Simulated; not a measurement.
# Au2Sr2Sb2, a composed functional: a self-consistent calculation at fixed positions

Program: an electronic-structure code (development build), plane waves with its own PAW datasets. The cell is a slab in vacuum. It was generated, and needn't be a real material.

## Input

Lengths are in Å, energies in eV and positions fractional. Keys for the starting density, mixing and convergence are left out.

```yaml
crystal:
  lattice:
    - [4.533959, 0.0, 0.0]
    - [-2.128617, -4.02153, 0.0]
    - [0.0, 0.0, 23.58991884]
  atoms:
    - { symbol: Au, position: [0.971634, 0.978887, 0.54976689] }
    - { symbol: Au, position: [0.042636, 0.036122, 0.36032341] }
    - { symbol: Sr, position: [0.629509, 0.281134, 0.63438668] }
    - { symbol: Sr, position: [0.306547, 0.650323, 0.47528319] }
    - { symbol: Sb, position: [0.651533, 0.331096, 0.46519022] }
    - { symbol: Sb, position: [0.319567, 0.639019, 0.63967659] }
kpoints:
  mp_grid: { grid: [5, 5, 1], shift: [0.5, 0.5, 0.0] }
magnetization:
  spin_polarized: false
scf:
  occupations: { method: fermi_dirac }
  lower_state_search: "off"
hamiltonian:
  pseudopotentials: { kind: paw }
  xc: { exchange: rpw86, correlation: lyp }
efield:
  axis: 3
  dipole_correction: true
  amplitude: -0.259
basis:
  ecutwfc: 420
```

## Result

- Free energy: -46648.8104 eV per cell, -7774.8017 eV per atom (its zero depends on the PAW datasets)
- Energy extrapolated to zero smearing: -46648.7364 eV per cell
- Valence electrons: 88
- k-points at the start of the run: 13
- Spin: not polarised

Electrons near each atom are the smooth valence density's integral over a sphere (radii in Å: Au 1.40, Sr 1.40, Sb 1.40). The spheres may overlap, only waves up to 11 Å⁻¹ are summed, and the values aren't ionic charges.

| Atom | Electrons |
|---|---|
| Au 1 | 17.80 |
| Au 2 | 17.57 |
| Sr 3 | 8.43 |
| Sr 4 | 8.43 |
| Sb 5 | 13.35 |
| Sb 6 | 13.44 |

Long-wave Fourier components of the smooth valence density, as its integral over the cell times exp(-iG·r), in electrons:

| h k l | d, Å | Re | Im |
|---|---|---|---|
| 0 0 1 | 23.590 | -70.2 | 5.36 |
| 0 0 2 | 11.795 | 29.7 | -7.22 |
| 0 0 3 | 7.863 | 5.49 | 5.04 |
| 0 0 4 | 5.897 | -15.3 | -0.94 |
| 0 0 5 | 4.718 | 1.55 | -2.64 |
| 0 1 0 | 4.021 | 11.1 | -3.41 |
| 1 0 0 | 4.007 | 10.7 | -3.66 |
| 0 1 1 | 3.964 | -14.8 | -7.64 |
| 0 1 -1 | 3.964 | -2.07 | 14.1 |
| 1 0 1 | 3.951 | -6.56 | -10.8 |
| 1 0 -1 | 3.951 | -9.95 | 11.6 |
| 0 0 6 | 3.932 | 17.4 | 4.69 |
| 1 -1 0 | 3.891 | 12.3 | 0.30 |
| 1 -1 1 | 3.839 | -15.3 | -9.66 |

This state isn't known to be the ground state.
